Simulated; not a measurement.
# CsSbF6, PBE: a self-consistent calculation at fixed positions

Program: an electronic-structure code (development build), plane waves with its own PAW datasets. The cell matches entry 1529843 of the Crystallography Open Database, at 1.046 times its volume per atom.

## Input

Lengths are in Å, energies in eV and positions fractional. Keys for the starting density, mixing and convergence are left out.

```yaml
crystal:
  lattice:
    - [4.011745, 2.316184, 2.795299]
    - [-4.011745, 2.316184, 2.795299]
    - [0.0, -4.632368, 2.795299]
  atoms:
    - { symbol: Cs, position: [0.5, 0.5, 0.5] }
    - { symbol: Sb, position: [0.0, 0.0, 0.0] }
    - { symbol: F, position: [0.1993, 0.2839, 0.9179] }
    - { symbol: F, position: [0.9179, 0.1993, 0.2839] }
    - { symbol: F, position: [0.2839, 0.9179, 0.1993] }
    - { symbol: F, position: [0.8007, 0.7161, 0.0821] }
    - { symbol: F, position: [0.0821, 0.8007, 0.7161] }
    - { symbol: F, position: [0.7161, 0.0821, 0.8007] }
kpoints:
  mp_grid: { grid: [4, 4, 4], shift: [0.0, 0.0, 0.0] }
magnetization:
  spin_polarized: false
scf:
  occupations: { method: fermi_dirac }
  lower_state_search: "off"
hamiltonian:
  pseudopotentials: { kind: paw }
  xc: pbe
basis:
  ecutwfc: 420
```

## Result

- Free energy: -17009.3052 eV per cell, -2126.1631 eV per atom (its zero depends on the PAW datasets)
- Energy extrapolated to zero smearing: -17009.3052 eV per cell
- Valence electrons: 66
- k-points at the start of the run: 14
- Spin: not polarised

Electrons near each atom are the smooth valence density's integral over a sphere (radii in Å: Cs 1.40, Sb 1.40, F 0.96). The spheres may overlap, only waves up to 11 Å⁻¹ are summed, and the values aren't ionic charges.

| Atom | Electrons |
|---|---|
| Cs 1 | 6.69 |
| Sb 2 | 14.29 |
| F 3 | 6.73 |
| F 4 | 6.73 |
| F 5 | 6.73 |
| F 6 | 6.73 |
| F 7 | 6.73 |
| F 8 | 6.73 |

Long-wave Fourier components of the smooth valence density, as the integral over the cell of the density times exp(-iG·r), in electrons:

| h k l | d, Å | Re | Im |
|---|---|---|---|
| 0 0 1 | 5.351 | 18.5 | 0.00 |
| 0 1 0 | 5.351 | 18.5 | 0.00 |
| 1 0 0 | 5.351 | 18.5 | 0.00 |
| 1 -1 0 | 4.012 | 15.1 | 0.00 |
| 0 1 -1 | 4.012 | 15.1 | 0.00 |
| 1 0 -1 | 4.012 | 15.1 | 0.00 |
| 0 1 1 | 3.590 | 14.3 | 0.00 |
| 1 0 1 | 3.590 | 14.3 | 0.00 |
| 1 1 0 | 3.590 | 14.3 | 0.00 |
| 1 -1 1 | 3.210 | 12.2 | 0.00 |
| 1 -1 -1 | 3.210 | 12.2 | 0.00 |
| 1 1 -1 | 3.210 | 12.2 | 0.00 |
| 1 1 1 | 2.795 | -20.0 | 0.00 |
| 0 0 2 | 2.675 | -2.08 | 0.00 |

This state isn't known to be the ground state.
